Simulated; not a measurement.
# LiAlO2Sn2Lu2Pd4, PBE: a self-consistent calculation at fixed positions

Program: an electronic-structure code (development build), plane waves with its own PAW datasets. The cell is a stack of two films. It was generated, and needn't be a real material.

## Input

Lengths are in Å, energies in eV and positions fractional. Keys for the starting density, mixing and convergence are left out.

```yaml
crystal:
  lattice:
    - [3.821461, 0.006909, 0.002628]
    - [1.916713, 3.325776, -0.003792]
    - [0.010428, -0.023396, 15.241333]
  atoms:
    - { symbol: Li, position: [0.808618, 0.192215, 0.102388] }
    - { symbol: Al, position: [0.467408, 0.856034, 0.015048] }
    - { symbol: O, position: [0.173992, 0.522871, 0.062145] }
    - { symbol: O, position: [0.492862, 0.859193, 0.161287] }
    - { symbol: Sn, position: [0.739461, 0.200801, 0.237933] }
    - { symbol: Sn, position: [0.035947, 0.581276, 0.642802] }
    - { symbol: Lu, position: [0.380587, 0.907751, 0.440894] }
    - { symbol: Lu, position: [0.694874, 0.23923, 0.845016] }
    - { symbol: Pd, position: [0.693608, 0.271922, 0.541456] }
    - { symbol: Pd, position: [0.032663, 0.569415, 0.94766] }
    - { symbol: Pd, position: [0.062312, 0.56042, 0.334416] }
    - { symbol: Pd, position: [0.35783, 0.900371, 0.741926] }
kpoints:
  mp_grid: { grid: [5, 5, 2], shift: [0.0, 0.0, 0.5] }
magnetization:
  spin_polarized: false
scf:
  occupations: { method: fermi_dirac }
  lower_state_search: "off"
hamiltonian:
  pseudopotentials: { kind: paw }
  xc: pbe
basis:
  ecutwfc: 420
```

## Result

- Free energy: -71281.2880 eV per cell, -5940.1073 eV per atom (its zero depends on the PAW datasets)
- Energy extrapolated to zero smearing: -71281.2190 eV per cell
- Valence electrons: 168
- k-points at the start of the run: 25
- Spin: not polarised

Electrons near each atom are the smooth valence density's integral over a sphere (radii in Å: Li 1.40, Al 1.40, O 0.95, Sn 1.40, Lu 1.40, Pd 1.40). The spheres may overlap, only waves up to 11 Å⁻¹ are summed, and the values aren't ionic charges.

| Atom | Electrons |
|---|---|
| Li 1 | 3.43 |
| Al 2 | 2.57 |
| O 3 | 5.73 |
| O 4 | 5.53 |
| Sn 5 | 12.32 |
| Sn 6 | 12.38 |
| Lu 7 | 23.07 |
| Lu 8 | 23.12 |
| Pd 9 | 17.55 |
| Pd 10 | 18.19 |
| Pd 11 | 17.56 |
| Pd 12 | 17.53 |

Long-wave Fourier components of the smooth valence density, as its integral over the cell times exp(-iG·r), in electrons:

| h k l | d, Å | Re | Im |
|---|---|---|---|
| 0 0 1 | 15.241 | -13.0 | 11.8 |
| 0 0 2 | 7.621 | 0.73 | 25.7 |
| 0 0 3 | 5.080 | -10.3 | 1.17 |
| 0 0 4 | 3.810 | 0.52 | 3.23 |
| 0 1 0 | 3.322 | -3.78 | -4.25 |
| 1 1 0 | 3.318 | 3.75 | 5.24 |
| 1 0 0 | 3.308 | -2.27 | 3.51 |
| 0 1 -1 | 3.248 | -21.0 | -8.46 |
| 0 1 1 | 3.244 | -6.47 | -5.04 |
| 1 1 -1 | 3.242 | -1.86 | 8.24 |
| 1 1 1 | 3.242 | 1.13 | 29.8 |
| 1 0 1 | 3.234 | 7.45 | 4.37 |
| 1 0 -1 | 3.230 | 18.7 | 14.6 |
| 0 1 -2 | 3.049 | -10.9 | 2.62 |

This state isn't known to be the ground state.
